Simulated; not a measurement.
# NiAlF5, r2SCAN: a self-consistent calculation at fixed positions

Program: an electronic-structure code (development build), plane waves with its own PAW datasets. The cell is a known structure type with other elements put in, at an estimated volume. It was generated, and needn't be a real material.

## Input

Lengths are in Å, energies in eV and positions fractional. Keys for the starting density, mixing and convergence are left out.

```yaml
crystal:
  lattice:
    - [0.0, 0.0, 3.521817]
    - [3.677296, -3.070477, 1.760908]
    - [3.677296, 3.070477, -1.760908]
  atoms:
    - { symbol: Ni, position: [0.0, 0.0, 0.0] }
    - { symbol: Al, position: [0.0, 0.5, 0.5] }
    - { symbol: F, position: [0.0, 0.742, 0.742] }
    - { symbol: F, position: [0.0, 0.258, 0.258] }
    - { symbol: F, position: [0.5, 0.5, 0.5] }
    - { symbol: F, position: [0.709, 0.791, 0.209] }
    - { symbol: F, position: [0.291, 0.209, 0.791] }
kpoints:
  mp_grid: { grid: [6, 4, 4], shift: [0.0, 0.0, 0.0] }
magnetization:
  spin_polarized: false
scf:
  occupations: { method: gaussian, width: 0.0149 }
  lower_state_search: "off"
hamiltonian:
  pseudopotentials: { kind: paw }
  xc: r2scan
basis:
  ecutwfc: 500
```

## Result

- Free energy: -10439.7482 eV per cell, -1491.3926 eV per atom (its zero depends on the PAW datasets)
- Energy extrapolated to zero smearing: -10439.7475 eV per cell
- Valence electrons: 56
- k-points at the start of the run: 34
- Spin: not polarised

Electrons near each atom are the smooth valence density's integral over a sphere (radii in Å: Ni 1.38, Al 1.40, F 0.96). The spheres may overlap, only waves up to 11 Å⁻¹ are summed, and the values aren't ionic charges.

| Atom | Electrons |
|---|---|
| Ni 1 | 17.39 |
| Al 2 | 5.15 |
| F 3 | 6.81 |
| F 4 | 6.81 |
| F 5 | 6.88 |
| F 6 | 6.79 |
| F 7 | 6.79 |

Long-wave Fourier components of the smooth valence density, as its integral over the cell times exp(-iG·r), in electrons:

| h k l | d, Å | Re | Im |
|---|---|---|---|
| 0 0 1 | 4.714 | 10.5 | 0.00 |
| 0 1 0 | 4.714 | 10.5 | 0.00 |
| 0 1 1 | 3.677 | 21.2 | 0.00 |
| 1 0 -1 | 3.176 | 7.05 | 0.00 |
| 1 1 0 | 3.176 | 7.05 | 0.00 |
| 0 1 -1 | 3.071 | 21.0 | 0.00 |
| 1 0 0 | 3.055 | 16.6 | 0.00 |
| 1 1 -1 | 3.055 | 16.6 | 0.00 |
| 0 0 2 | 2.357 | -0.90 | 0.00 |
| 0 2 0 | 2.357 | -0.90 | 0.00 |
| 1 0 -2 | 2.350 | -4.49 | 0.00 |
| 1 1 1 | 2.350 | -4.49 | 0.00 |
| 1 2 0 | 2.350 | -4.49 | 0.00 |
| 1 -1 -1 | 2.350 | -4.49 | 0.00 |

This state isn't known to be the ground state.
